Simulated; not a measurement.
# Li4Eu4Se4, PBE +U: a self-consistent calculation at fixed positions

Program: an electronic-structure code (development build), plane waves with its own PAW datasets. The cell is a known structure type with other elements put in, at an estimated volume. It was generated, and needn't be a real material.

## Input

Lengths are in Å, energies in eV and positions fractional. Keys for the starting density, mixing and convergence are left out.

```yaml
crystal:
  lattice:
    - [4.42459291, 4.42459291, 0.0]
    - [0.0, 4.42459291, 7.0928662]
    - [4.42459291, 0.0, 7.0928662]
  atoms:
    - { symbol: Li, position: [0.0, 0.25, 0.75] }
    - { symbol: Li, position: [0.5, 0.75, 0.25] }
    - { symbol: Li, position: [0.0, 0.75, 0.25] }
    - { symbol: Li, position: [0.5, 0.25, 0.75] }
    - { symbol: Eu, position: [0.42735, 0.82265, 0.82265], spin: 7.0 }
    - { symbol: Eu, position: [0.92735, 0.32265, 0.32265], spin: 7.0 }
    - { symbol: Eu, position: [0.07265, 0.67735, 0.67735], spin: 7.0 }
    - { symbol: Eu, position: [0.57265, 0.17735, 0.17735], spin: 7.0 }
    - { symbol: Se, position: [0.1502, 0.0998, 0.0998] }
    - { symbol: Se, position: [0.6502, 0.5998, 0.5998] }
    - { symbol: Se, position: [0.3498, 0.4002, 0.4002] }
    - { symbol: Se, position: [0.8498, 0.9002, 0.9002] }
kpoints:
  mp_grid: { grid: [3, 3, 3], shift: [0.0, 0.0, 0.0] }
magnetization:
  spin_polarized: true
scf:
  occupations: { method: fermi_dirac }
hamiltonian:
  pseudopotentials: { kind: paw }
  xc: pbe
  hubbard:
    projectors: all-electron-ortho-atomic
    sites: [{ species: Eu, l: f, u: 5.48, j: 1.0 }]
basis:
  ecutwfc: 420
```

## Result

- Free energy: -57774.3889 eV per cell, -4814.5324 eV per atom (its zero depends on the PAW datasets)
- Energy extrapolated to zero smearing: -57774.3557 eV per cell
- Valence electrons: 144
- k-points at the start of the run: 6
- Spin: collinear
- Total spin moment of the cell: about 31.7 μB

Electrons near each atom are the smooth valence density's integral over a sphere (radii in Å: Li 1.40, Eu 1.40, Se 1.40). The spheres may overlap, only waves up to 11 Å⁻¹ are summed, and the values aren't ionic charges. The spin moments are the program's own, from other spheres that don't overlap.

| Atom | Electrons | Spin moment, μB |
|---|---|---|
| Li 1 | 2.82 | 0.03 |
| Li 2 | 2.82 | 0.03 |
| Li 3 | 2.82 | 0.03 |
| Li 4 | 2.82 | 0.03 |
| Eu 5 | 14.89 | 7.16 |
| Eu 6 | 14.89 | 7.16 |
| Eu 7 | 14.89 | 7.16 |
| Eu 8 | 14.89 | 7.16 |
| Se 9 | 15.07 | -0.02 |
| Se 10 | 15.07 | -0.02 |
| Se 11 | 15.07 | -0.02 |
| Se 12 | 15.07 | -0.02 |

Long-wave Fourier components of the smooth valence density, as its integral over the cell times exp(-iG·r), in electrons:

| h k l | d, Å | Re | Im |
|---|---|---|---|
| 0 1 1 | 7.093 | -7.83 | 0.00 |
| 1 2 1 | 3.754 | -10.6 | 0.00 |
| 1 -1 0 | 3.754 | 10.6 | 0.00 |
| 1 0 -1 | 3.754 | 10.6 | 0.00 |
| 1 1 2 | 3.754 | -10.6 | 0.00 |
| 0 2 2 | 3.546 | -41.7 | 0.00 |
| 0 1 -1 | 3.129 | 77.7 | 0.00 |
| 2 1 1 | 3.129 | -77.7 | 0.00 |
| 0 2 0 | 2.862 | -16.8 | 0.00 |
| 2 0 0 | 2.862 | 16.8 | 0.00 |
| 2 2 2 | 2.862 | 16.8 | 0.00 |
| 0 0 2 | 2.862 | -16.8 | 0.00 |
| 1 3 2 | 2.767 | -59.8 | 0.00 |
| 1 -2 -1 | 2.767 | 59.8 | 0.00 |

This state isn't known to be the ground state.
